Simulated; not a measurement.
# Li3LaBi2, a composed functional: a self-consistent calculation at fixed positions

Program: an electronic-structure code (development build), plane waves with its own PAW datasets. The cell is strained, with displaced atoms. It was generated, and needn't be a real material.

## Input

Lengths are in Å, energies in eV and positions fractional. Keys for the starting density, mixing and convergence are left out.

```yaml
crystal:
  lattice:
    - [4.747205, -0.008748, -0.031664]
    - [-2.381179, 4.172653, 0.013193]
    - [-0.050807, -0.00489, 7.728399]
  atoms:
    - { symbol: Li, position: [0.327717, 0.676887, 0.637827] }
    - { symbol: Li, position: [0.662439, 0.342242, 0.343676] }
    - { symbol: Li, position: [0.026324, 0.014699, 0.501604] }
    - { symbol: La, position: [0.005388, 0.99753, 0.994005] }
    - { symbol: Bi, position: [0.31683, 0.677462, 0.255795] }
    - { symbol: Bi, position: [0.669353, 0.328943, 0.756596] }
kpoints:
  mp_grid: { grid: [5, 4, 3], shift: [0.0, 0.0, 0.0] }
magnetization:
  spin_polarized: false
scf:
  occupations: { method: fermi_dirac }
  lower_state_search: "off"
hamiltonian:
  pseudopotentials: { kind: paw }
  xc:
    exchange: { pbe: { weight: 1.0, kappa: 1.247, mu: 0.2371 } }
    correlation: pbesol
basis:
  ecutwfc: 420
```

## Result

- Free energy: -31821.2461 eV per cell, -5303.5410 eV per atom (its zero depends on the PAW datasets)
- Energy extrapolated to zero smearing: -31821.2419 eV per cell
- Valence electrons: 50
- k-points at the start of the run: 31
- Spin: not polarised

Electrons near each atom are the smooth valence density's integral over a sphere (radii in Å: Li 1.40, La 1.40, Bi 1.40). The spheres may overlap, only waves up to 11 Å⁻¹ are summed, and the values aren't ionic charges.

| Atom | Electrons |
|---|---|
| Li 1 | 2.64 |
| Li 2 | 2.65 |
| Li 3 | 2.43 |
| La 4 | 8.16 |
| Bi 5 | 13.02 |
| Bi 6 | 13.02 |

Long-wave Fourier components of the smooth valence density, as its integral over the cell times exp(-iG·r), in electrons:

| h k l | d, Å | Re | Im |
|---|---|---|---|
| 0 0 1 | 7.728 | 3.30 | 0.17 |
| 0 1 0 | 4.168 | -3.61 | 0.23 |
| 1 -1 0 | 4.132 | -6.43 | -1.45 |
| 1 0 0 | 4.119 | -3.38 | -1.05 |
| 0 0 2 | 3.864 | -13.5 | 1.82 |
| 0 1 -1 | 3.671 | -9.82 | -0.76 |
| 0 1 1 | 3.667 | 18.8 | -0.52 |
| 1 -1 -1 | 3.660 | -8.14 | -1.81 |
| 1 0 -1 | 3.653 | 18.8 | 1.41 |
| 1 -1 1 | 3.627 | 17.1 | 0.25 |
| 1 0 1 | 3.616 | -9.77 | 0.66 |
| 1 -1 -2 | 2.837 | 11.4 | 0.72 |
| 0 1 -2 | 2.836 | 9.56 | 0.49 |
| 1 0 -2 | 2.835 | 15.4 | -0.14 |

This state isn't known to be the ground state.
